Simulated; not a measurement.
# PCa3Br3, a composed functional: a self-consistent calculation at fixed positions

Program: an electronic-structure code (development build), plane waves with its own PAW datasets. The cell is a known structure type with other elements put in, then strained and with its atoms displaced. It was generated, and needn't be a real material.

## Input

Lengths are in Å, energies in eV and positions fractional. Keys for the starting density, mixing and convergence are left out.

```yaml
crystal:
  lattice:
    - [5.923951, 0.015795, 0.00668]
    - [0.015795, 5.864222, 0.011462]
    - [0.00668, 0.011462, 5.920022]
  atoms:
    - { symbol: P, position: [0.986077, 0.957003, 0.999086] }
    - { symbol: Ca, position: [0.501626, 0.042546, 0.03913] }
    - { symbol: Ca, position: [0.971077, 0.542989, 0.983555] }
    - { symbol: Ca, position: [0.002191, 0.032311, 0.517796] }
    - { symbol: Br, position: [0.963639, 0.552627, 0.500558] }
    - { symbol: Br, position: [0.454067, 0.970957, 0.548744] }
    - { symbol: Br, position: [0.495155, 0.547149, 0.008979] }
kpoints:
  mp_grid: { grid: [3, 3, 3], shift: [0.0, 0.5, 0.0] }
magnetization:
  spin_polarized: false
scf:
  occupations: { method: fermi_dirac }
  lower_state_search: "off"
hamiltonian:
  pseudopotentials: { kind: paw }
  xc: { exchange: r2scan, correlation: pbe }
basis:
  ecutwfc: 500
```

## Result

- Free energy: -14615.1877 eV per cell, -2087.8840 eV per atom (its zero depends on the PAW datasets)
- Energy extrapolated to zero smearing: -14615.1877 eV per cell
- Valence electrons: 56
- k-points at the start of the run: 14
- Spin: not polarised

Electrons near each atom are the smooth valence density's integral over a sphere (radii in Å: P 1.39, Ca 1.40, Br 1.40). The spheres may overlap, only waves up to 11 Å⁻¹ are summed, and the values aren't ionic charges.

| Atom | Electrons |
|---|---|
| P 1 | 4.58 |
| Ca 2 | 8.34 |
| Ca 3 | 8.53 |
| Ca 4 | 8.39 |
| Br 5 | 6.20 |
| Br 6 | 6.20 |
| Br 7 | 6.20 |

Long-wave Fourier components of the smooth valence density, as its integral over the cell times exp(-iG·r), in electrons:

| h k l | d, Å | Re | Im |
|---|---|---|---|
| 1 0 0 | 5.924 | 6.64 | 1.31 |
| 0 0 1 | 5.920 | 6.70 | 1.23 |
| 0 1 0 | 5.864 | 6.76 | 4.08 |
| 1 0 1 | 4.192 | -8.01 | 4.02 |
| 1 0 -1 | 4.183 | -8.55 | -0.31 |
| 1 1 0 | 4.179 | -7.86 | -0.63 |
| 0 1 1 | 4.174 | -8.65 | 1.41 |
| 0 1 -1 | 4.158 | -7.35 | 1.36 |
| 1 -1 0 | 4.156 | -6.88 | -5.55 |
| 1 1 1 | 3.421 | -4.54 | 4.90 |
| 1 1 -1 | 3.407 | -6.41 | 4.28 |
| 1 -1 -1 | 3.404 | -5.08 | -2.62 |
| 1 -1 1 | 3.400 | -5.13 | -2.06 |
| 2 0 0 | 2.962 | 25.8 | 5.03 |

This state isn't known to be the ground state.
